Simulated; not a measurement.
# Fe4Li4O8, PBE: a self-consistent calculation at fixed positions

Program: an electronic-structure code (development build), plane waves with its own PAW datasets. The cell is a known structure type with other elements put in, then strained and with its atoms displaced. It was generated, and needn't be a real material.

## Input

Lengths are in Å, energies in eV and positions fractional. Keys for the starting density, mixing and convergence are left out.

```yaml
crystal:
  lattice:
    - [5.254945, 0.088539, -0.046716]
    - [0.111392, 6.508844, -0.013844]
    - [-0.044287, -0.010432, 4.929031]
  atoms:
    - { symbol: Fe, position: [0.042039, 0.125479, 0.007923] }
    - { symbol: Fe, position: [0.938863, 0.88833, 0.474491] }
    - { symbol: Fe, position: [0.432303, 0.622369, 0.507592] }
    - { symbol: Fe, position: [0.542791, 0.373899, 0.991246] }
    - { symbol: Li, position: [0.425415, 0.150387, 0.474605] }
    - { symbol: Li, position: [0.573996, 0.853426, 0.978031] }
    - { symbol: Li, position: [0.091927, 0.65833, 0.987706] }
    - { symbol: Li, position: [0.902996, 0.347343, 0.485904] }
    - { symbol: O, position: [0.04722, 0.089582, 0.32957] }
    - { symbol: O, position: [0.949048, 0.920984, 0.841309] }
    - { symbol: O, position: [0.455867, 0.57973, 0.84352] }
    - { symbol: O, position: [0.542906, 0.414077, 0.333143] }
    - { symbol: O, position: [0.387051, 0.155211, 0.921507] }
    - { symbol: O, position: [0.637746, 0.84734, 0.430176] }
    - { symbol: O, position: [0.119681, 0.644701, 0.429191] }
    - { symbol: O, position: [0.880342, 0.344291, 0.92415] }
kpoints:
  mp_grid: { grid: [4, 3, 4], shift: [0.0, 0.5, 0.5] }
magnetization:
  spin_polarized: false
scf:
  occupations: { method: fermi_dirac }
  lower_state_search: "off"
hamiltonian:
  pseudopotentials: { kind: paw }
  xc: pbe
basis:
  ecutwfc: 420
```

## Result

- Free energy: -23278.6768 eV per cell, -1454.9173 eV per atom (its zero depends on the PAW datasets)
- Energy extrapolated to zero smearing: -23278.5171 eV per cell
- Valence electrons: 124
- k-points at the start of the run: 24
- Spin: not polarised

Electrons near each atom are the smooth valence density's integral over a sphere (radii in Å: Fe 1.40, Li 1.40, O 0.95). The spheres may overlap, only waves up to 11 Å⁻¹ are summed, and the values aren't ionic charges.

| Atom | Electrons |
|---|---|
| Fe 1 | 18.63 |
| Fe 2 | 18.34 |
| Fe 3 | 18.11 |
| Fe 4 | 18.62 |
| Li 5 | 2.97 |
| Li 6 | 2.94 |
| Li 7 | 2.98 |
| Li 8 | 3.04 |
| O 9 | 6.04 |
| O 10 | 5.85 |
| O 11 | 6.01 |
| O 12 | 5.88 |
| O 13 | 5.75 |
| O 14 | 5.81 |
| O 15 | 5.78 |
| O 16 | 5.79 |

Long-wave Fourier components of the smooth valence density, as the integral over the cell of the density times exp(-iG·r), in electrons:

| h k l | d, Å | Re | Im |
|---|---|---|---|
| 0 1 0 | 6.506 | 0.62 | -1.95 |
| 1 0 0 | 5.252 | 0.12 | 0.29 |
| 0 0 1 | 4.928 | 0.58 | -1.50 |
| 1 1 0 | 4.156 | 40.5 | 3.47 |
| 1 -1 0 | 4.021 | 38.9 | 3.56 |
| 0 1 -1 | 3.936 | 1.10 | -35.5 |
| 0 1 1 | 3.921 | -1.17 | -40.8 |
| 1 0 -1 | 3.626 | -0.81 | 4.02 |
| 1 0 1 | 3.562 | -0.02 | -3.85 |
| 0 2 0 | 3.253 | 2.72 | -0.28 |
| 1 1 -1 | 3.203 | 0.24 | -12.8 |
| 1 1 1 | 3.152 | 0.81 | -13.0 |
| 1 -1 -1 | 3.133 | 1.89 | -11.1 |
| 1 -1 1 | 3.098 | -0.62 | -15.4 |

This state isn't known to be the ground state. Spin polarisation was switched off, and a magnetic state may lie much lower.
